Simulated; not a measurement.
# SnBa3O, RPBE: a self-consistent calculation at fixed positions

Program: an electronic-structure code (development build), plane waves with its own PAW datasets. The cell is a known structure type with other elements put in, at an estimated volume. It was generated, and needn't be a real material.

## Input

Lengths are in Å, energies in eV and positions fractional. Keys for the starting density, mixing and convergence are left out.

```yaml
crystal:
  lattice:
    - [5.354246, 0.0, 0.0]
    - [0.0, 5.354246, 0.0]
    - [0.0, 0.0, 5.354246]
  atoms:
    - { symbol: Sn, position: [0.0, 0.0, 0.0] }
    - { symbol: Ba, position: [0.0, 0.5, 0.5] }
    - { symbol: Ba, position: [0.5, 0.0, 0.5] }
    - { symbol: Ba, position: [0.5, 0.5, 0.0] }
    - { symbol: O, position: [0.5, 0.5, 0.5] }
kpoints:
  mp_grid: { grid: [4, 4, 4], shift: [0.0, 0.0, 0.0] }
magnetization:
  spin_polarized: false
scf:
  occupations: { method: gaussian, width: 0.113 }
  lower_state_search: "off"
hamiltonian:
  pseudopotentials: { kind: paw }
  xc: rpbe
basis:
  ecutwfc: 420
```

## Result

- Free energy: -24483.7465 eV per cell, -4896.7493 eV per atom (its zero depends on the PAW datasets)
- Energy extrapolated to zero smearing: -24483.7450 eV per cell
- Valence electrons: 50
- k-points at the start of the run: 10
- Spin: not polarised

Electrons near each atom are the smooth valence density's integral over a sphere (radii in Å: Sn 1.40, Ba 1.40, O 0.95). The spheres may overlap, only waves up to 11 Å⁻¹ are summed, and the values aren't ionic charges.

| Atom | Electrons |
|---|---|
| Sn 1 | 12.24 |
| Ba 2 | 7.43 |
| Ba 3 | 7.43 |
| Ba 4 | 7.43 |
| O 5 | 5.64 |

Long-wave Fourier components of the smooth valence density, as its integral over the cell times exp(-iG·r), in electrons:

| h k l | d, Å | Re | Im |
|---|---|---|---|
| 0 0 1 | 5.354 | -0.65 | 0.00 |
| 0 1 0 | 5.354 | -0.65 | 0.00 |
| 1 0 0 | 5.354 | -0.65 | 0.00 |
| 0 1 1 | 3.786 | 10.1 | 0.00 |
| 0 1 -1 | 3.786 | 10.1 | 0.00 |
| 1 0 1 | 3.786 | 10.1 | 0.00 |
| 1 0 -1 | 3.786 | 10.1 | 0.00 |
| 1 1 0 | 3.786 | 10.1 | 0.00 |
| 1 -1 0 | 3.786 | 10.1 | 0.00 |
| 1 1 1 | 3.091 | 14.4 | 0.00 |
| 1 1 -1 | 3.091 | 14.4 | 0.00 |
| 1 -1 1 | 3.091 | 14.4 | 0.00 |
| 1 -1 -1 | 3.091 | 14.4 | 0.00 |
| 0 0 2 | 2.677 | 19.7 | 0.00 |

This state isn't known to be the ground state.
